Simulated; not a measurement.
# NiCl2, r2SCANh: a self-consistent calculation at fixed positions

Program: an electronic-structure code (development build), plane waves with its own PAW datasets. The cell is a known structure type with other elements put in, at an estimated volume. It was generated, and needn't be a real material.

## Input

Lengths are in Å, energies in eV and positions fractional. Keys for the starting density, mixing and convergence are left out.

```yaml
crystal:
  lattice:
    - [3.504671, 0.0, 0.0]
    - [-1.752335, 3.035135, 0.0]
    - [-1.752335, 1.011709, 5.707622]
  atoms:
    - { symbol: Ni, position: [0.0, 0.0, 0.0], spin: 2.0 }
    - { symbol: Cl, position: [0.58913, 0.41087, 0.7674] }
    - { symbol: Cl, position: [0.41087, 0.58913, 0.2326] }
kpoints:
  mp_grid: { grid: [4, 4, 2], shift: [0, 0, 0] }
magnetization:
  spin_polarized: true
scf:
  occupations: { method: fermi_dirac, width: 0.0125 }
hamiltonian:
  pseudopotentials: { kind: paw }
  xc: r2scanh
basis:
  ecutwfc: 500
```

## Result

The hybrid ran on the mesh above. Its free energy and density were then corrected to a 6×6×3 mesh, by adding the change that an r2SCAN run showed between the two meshes.

- Free energy: -8014.5796 eV per cell, -2671.5265 eV per atom (its zero depends on the PAW datasets)
- Valence electrons: 32
- k-points at the start of the run: 14
- Spin: collinear
- Total spin moment of the cell: about 2.0 μB

Electrons near each atom are the smooth valence density's integral over a sphere (radii in Å: Ni 1.38, Cl 1.28). The spheres may overlap, only waves up to 11 Å⁻¹ are summed, and the values aren't ionic charges. The spin moments are the program's own, from other spheres that don't overlap.

| Atom | Electrons | Spin moment, μB |
|---|---|---|
| Ni 1 | 17.23 | 1.66 |
| Cl 2 | 6.29 | 0.15 |
| Cl 3 | 6.29 | 0.15 |

Long-wave Fourier components of the smooth valence density, as its integral over the cell times exp(-iG·r), in electrons:

| h k l | d, Å | Re | Im |
|---|---|---|---|
| 0 0 1 | 5.708 | 17.5 | 0.00 |
| 0 1 0 | 2.989 | 7.51 | 0.00 |
| 1 0 0 | 2.989 | 7.51 | 0.00 |
| 1 -1 -1 | 2.989 | 7.51 | 0.00 |
| 0 1 1 | 2.861 | 16.0 | 0.00 |
| 1 0 -1 | 2.861 | 16.0 | 0.00 |
| 1 -1 0 | 2.861 | 16.0 | 0.00 |
| 0 0 2 | 2.854 | 6.84 | 0.00 |
| 0 1 -1 | 2.476 | 8.98 | 0.00 |
| 1 0 1 | 2.476 | 8.98 | 0.00 |
| 1 -1 -2 | 2.476 | 8.98 | 0.00 |
| 0 1 2 | 2.271 | 15.4 | 0.00 |
| 1 0 -2 | 2.271 | 15.4 | 0.00 |
| 1 -1 1 | 2.271 | 15.4 | 0.00 |

This state isn't known to be the ground state.
